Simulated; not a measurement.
# Pr2Al2Br8O4, PBE: a self-consistent calculation at fixed positions

Program: an electronic-structure code (development build), plane waves with its own PAW datasets. The cell is a slab in vacuum. It was generated, and needn't be a real material.

## Input

Lengths are in Å, energies in eV and positions fractional. Keys for the starting density, mixing and convergence are left out.

```yaml
crystal:
  lattice:
    - [11.946659, 0.0, 0.0]
    - [-0.795994, 8.556109, 0.0]
    - [0.0, 0.0, 15.492874]
  atoms:
    - { symbol: Pr, position: [0.968154, 0.128767, 0.251431] }
    - { symbol: Pr, position: [0.381693, 0.706932, 0.153808] }
    - { symbol: Al, position: [0.780264, 0.319893, 0.044927] }
    - { symbol: Al, position: [0.934862, 0.617172, 0.128311] }
    - { symbol: Br, position: [0.59103, 0.24751, 0.054697] }
    - { symbol: Br, position: [0.157104, 0.643911, 0.106559] }
    - { symbol: Br, position: [0.804112, 0.123094, 0.148392] }
    - { symbol: Br, position: [0.942599, 0.773035, 0.040792] }
    - { symbol: Br, position: [0.363963, 0.0288, 0.177398] }
    - { symbol: Br, position: [0.979745, 0.791333, 0.210486] }
    - { symbol: Br, position: [0.002755, 0.441148, 0.219277] }
    - { symbol: Br, position: [0.343884, 0.388071, 0.198883] }
    - { symbol: O, position: [0.087634, 0.121173, 0.099522] }
    - { symbol: O, position: [0.63024, 0.818196, 0.078005] }
    - { symbol: O, position: [0.779318, 0.5344, 0.131046] }
    - { symbol: O, position: [0.956573, 0.393249, 0.02093] }
kpoints:
  mp_grid: { grid: [2, 2, 1], shift: [0.0, 0.5, 0.0] }
magnetization:
  spin_polarized: false
scf:
  occupations: { method: fermi_dirac }
  lower_state_search: "off"
hamiltonian:
  pseudopotentials: { kind: paw }
  xc: pbe
basis:
  ecutwfc: 420
```

## Result

- Free energy: -39471.8175 eV per cell, -2466.9886 eV per atom (its zero depends on the PAW datasets)
- Energy extrapolated to zero smearing: -39471.0723 eV per cell
- Valence electrons: 112
- k-points at the start of the run: 2
- Spin: not polarised

Electrons near each atom are the smooth valence density's integral over a sphere (radii in Å: Pr 1.40, Al 1.40, Br 1.40, O 0.95). The spheres may overlap, only waves up to 11 Å⁻¹ are summed, and the values aren't ionic charges.

| Atom | Electrons |
|---|---|
| Pr 1 | 10.45 |
| Pr 2 | 10.29 |
| Al 3 | 2.00 |
| Al 4 | 3.80 |
| Br 5 | 6.08 |
| Br 6 | 6.13 |
| Br 7 | 6.23 |
| Br 8 | 6.37 |
| Br 9 | 6.02 |
| Br 10 | 6.40 |
| Br 11 | 6.24 |
| Br 12 | 6.03 |
| O 13 | 5.21 |
| O 14 | 5.18 |
| O 15 | 5.47 |
| O 16 | 5.32 |

Long-wave Fourier components of the smooth valence density, as its integral over the cell times exp(-iG·r), in electrons:

| h k l | d, Å | Re | Im |
|---|---|---|---|
| 0 0 1 | 15.493 | 62.5 | -76.2 |
| 1 0 0 | 11.895 | 25.2 | 3.32 |
| 1 0 1 | 9.435 | 5.30 | -10.8 |
| 1 0 -1 | 9.435 | 12.3 | 23.9 |
| 0 1 0 | 8.556 | -3.05 | 0.13 |
| 0 0 2 | 7.746 | -12.9 | -64.2 |
| 0 1 1 | 7.490 | -5.64 | 3.64 |
| 0 1 -1 | 7.490 | -4.92 | 4.94 |
| 1 -1 0 | 7.273 | -8.75 | 7.50 |
| 1 1 0 | 6.660 | 5.70 | -4.34 |
| 1 -1 1 | 6.583 | -0.53 | 1.07 |
| 1 -1 -1 | 6.583 | -19.1 | -3.33 |
| 1 0 2 | 6.491 | -7.38 | 8.61 |
| 1 0 -2 | 6.491 | -6.32 | 15.2 |

This state isn't known to be the ground state.
